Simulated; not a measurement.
# W2Rh6, r2SCAN: a self-consistent calculation at fixed positions

Program: an electronic-structure code (development build), plane waves with its own PAW datasets. The cell is strained, with displaced atoms. It was generated, and needn't be a real material.

## Input

Lengths are in Å, energies in eV and positions fractional. Keys for the starting density, mixing and convergence are left out.

```yaml
crystal:
  lattice:
    - [5.442972, 0.013417, 0.037945]
    - [-2.709867, 4.715764, -0.043536]
    - [0.03027, -0.022626, 4.329057]
  atoms:
    - { symbol: W, position: [0.316379, 0.678705, 0.264357] }
    - { symbol: W, position: [0.673333, 0.347212, 0.769698] }
    - { symbol: Rh, position: [0.85902, 0.680759, 0.221022] }
    - { symbol: Rh, position: [0.1709, 0.865065, 0.731613] }
    - { symbol: Rh, position: [0.333864, 0.190584, 0.222661] }
    - { symbol: Rh, position: [0.167516, 0.313289, 0.710202] }
    - { symbol: Rh, position: [0.808291, 0.129744, 0.273687] }
    - { symbol: Rh, position: [0.66544, 0.797426, 0.755154] }
kpoints:
  mp_grid: { grid: [4, 4, 4], shift: [0.5, 0.0, 0.0] }
magnetization:
  spin_polarized: false
scf:
  occupations: { method: fermi_dirac }
  lower_state_search: "off"
hamiltonian:
  pseudopotentials: { kind: paw }
  xc: r2scan
basis:
  ecutwfc: 500
```

## Result

- Free energy: -59287.0553 eV per cell, -7410.8819 eV per atom (its zero depends on the PAW datasets)
- Energy extrapolated to zero smearing: -59286.9690 eV per cell
- Valence electrons: 130
- k-points at the start of the run: 32
- Spin: not polarised

Electrons near each atom are the smooth valence density's integral over a sphere (radii in Å: W 1.40, Rh 1.40). The spheres may overlap, only waves up to 11 Å⁻¹ are summed, and the values aren't ionic charges.

| Atom | Electrons |
|---|---|
| W 1 | 12.53 |
| W 2 | 12.58 |
| Rh 3 | 16.78 |
| Rh 4 | 16.75 |
| Rh 5 | 16.72 |
| Rh 6 | 16.71 |
| Rh 7 | 16.60 |
| Rh 8 | 16.70 |

Long-wave Fourier components of the smooth valence density, as the integral over the cell of the density times exp(-iG·r), in electrons:

| h k l | d, Å | Re | Im |
|---|---|---|---|
| 1 0 0 | 4.726 | 4.12 | -0.87 |
| 0 1 0 | 4.722 | 6.07 | 1.31 |
| 1 -1 0 | 4.705 | 10.1 | -3.99 |
| 0 0 1 | 4.329 | -1.37 | 0.02 |
| 1 -1 1 | 3.213 | -0.46 | -1.98 |
| 0 1 -1 | 3.208 | 2.94 | 3.44 |
| 1 0 1 | 3.203 | 2.42 | 2.93 |
| 1 0 -1 | 3.181 | -7.68 | 4.59 |
| 0 1 1 | 3.174 | -5.40 | 0.13 |
| 1 -1 -1 | 3.159 | 4.16 | -11.9 |
| 1 1 0 | 2.731 | -6.97 | 1.38 |
| 2 -1 0 | 2.721 | -6.86 | -3.32 |
| 1 -2 0 | 2.719 | -6.90 | 2.95 |
| 2 0 0 | 2.363 | -31.4 | -0.88 |

This state isn't known to be the ground state.
